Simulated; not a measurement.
# C2Y2CdN2, a composed functional: a self-consistent calculation at fixed positions

Program: an electronic-structure code (development build), plane waves with its own PAW datasets. The cell is a stack of two films. It was generated, and needn't be a real material.

## Input

Lengths are in Å, energies in eV and positions fractional. Keys for the starting density, mixing and convergence are left out.

```yaml
crystal:
  lattice:
    - [3.47004, 0.006356, 0.004941]
    - [-1.725216, 5.330778, 0.000333]
    - [0.009594, 0.00353, 6.744996]
  atoms:
    - { symbol: C, position: [0.988125, 0.219952, 0.260873] }
    - { symbol: "Y", position: [0.362978, 0.944449, 0.36728] }
    - { symbol: "Y", position: [0.572373, 0.431326, 0.122714] }
    - { symbol: Cd, position: [0.665354, 0.194324, 0.677352] }
    - { symbol: C, position: [0.404999, 0.632281, 0.858535] }
    - { symbol: "N", position: [0.281509, 0.387397, 0.812881] }
    - { symbol: "N", position: [0.511201, 0.862821, 0.86606] }
kpoints:
  mp_grid: { grid: [5, 4, 3], shift: [0.5, 0.5, 0.5] }
magnetization:
  spin_polarized: false
scf:
  occupations: { method: fermi_dirac, width: 0.0154 }
  lower_state_search: "off"
hamiltonian:
  pseudopotentials: { kind: paw }
  xc: { exchange: { pbe: 0.25, slater: 0.75 }, correlation: lyp }
basis:
  ecutwfc: 420
```

## Result

- Free energy: -16805.6824 eV per cell, -2400.8118 eV per atom (its zero depends on the PAW datasets)
- Energy extrapolated to zero smearing: -16805.6810 eV per cell
- Valence electrons: 60
- k-points at the start of the run: 30
- Spin: not polarised

Electrons near each atom are the smooth valence density's integral over a sphere (radii in Å: C 1.06, Y 1.40, Cd 1.40, N 1.02). The spheres may overlap, only waves up to 11 Å⁻¹ are summed, and the values aren't ionic charges.

| Atom | Electrons |
|---|---|
| C 1 | 3.68 |
| Y 2 | 9.11 |
| Y 3 | 9.27 |
| Cd 4 | 19.00 |
| C 5 | 5.01 |
| N 6 | 5.16 |
| N 7 | 5.18 |

Long-wave Fourier components of the smooth valence density, as its integral over the cell times exp(-iG·r), in electrons:

| h k l | d, Å | Re | Im |
|---|---|---|---|
| 0 0 1 | 6.745 | -0.76 | 9.90 |
| 0 1 0 | 5.334 | 4.25 | -17.7 |
| 0 1 1 | 4.186 | -3.83 | 7.08 |
| 0 1 -1 | 4.182 | -20.7 | 4.08 |
| 0 0 2 | 3.373 | -15.4 | -2.42 |
| 1 0 0 | 3.303 | -19.9 | 5.95 |
| 1 -1 0 | 3.296 | -13.9 | 0.36 |
| 1 0 1 | 2.970 | -9.45 | -9.94 |
| 1 -1 1 | 2.964 | 5.51 | -6.03 |
| 1 0 -1 | 2.963 | 5.79 | 4.48 |
| 1 -1 -1 | 2.959 | 16.9 | 13.4 |
| 0 1 2 | 2.852 | -17.5 | 15.0 |
| 0 1 -2 | 2.849 | 13.6 | 5.52 |
| 0 2 0 | 2.667 | -4.94 | 1.89 |

This state isn't known to be the ground state.
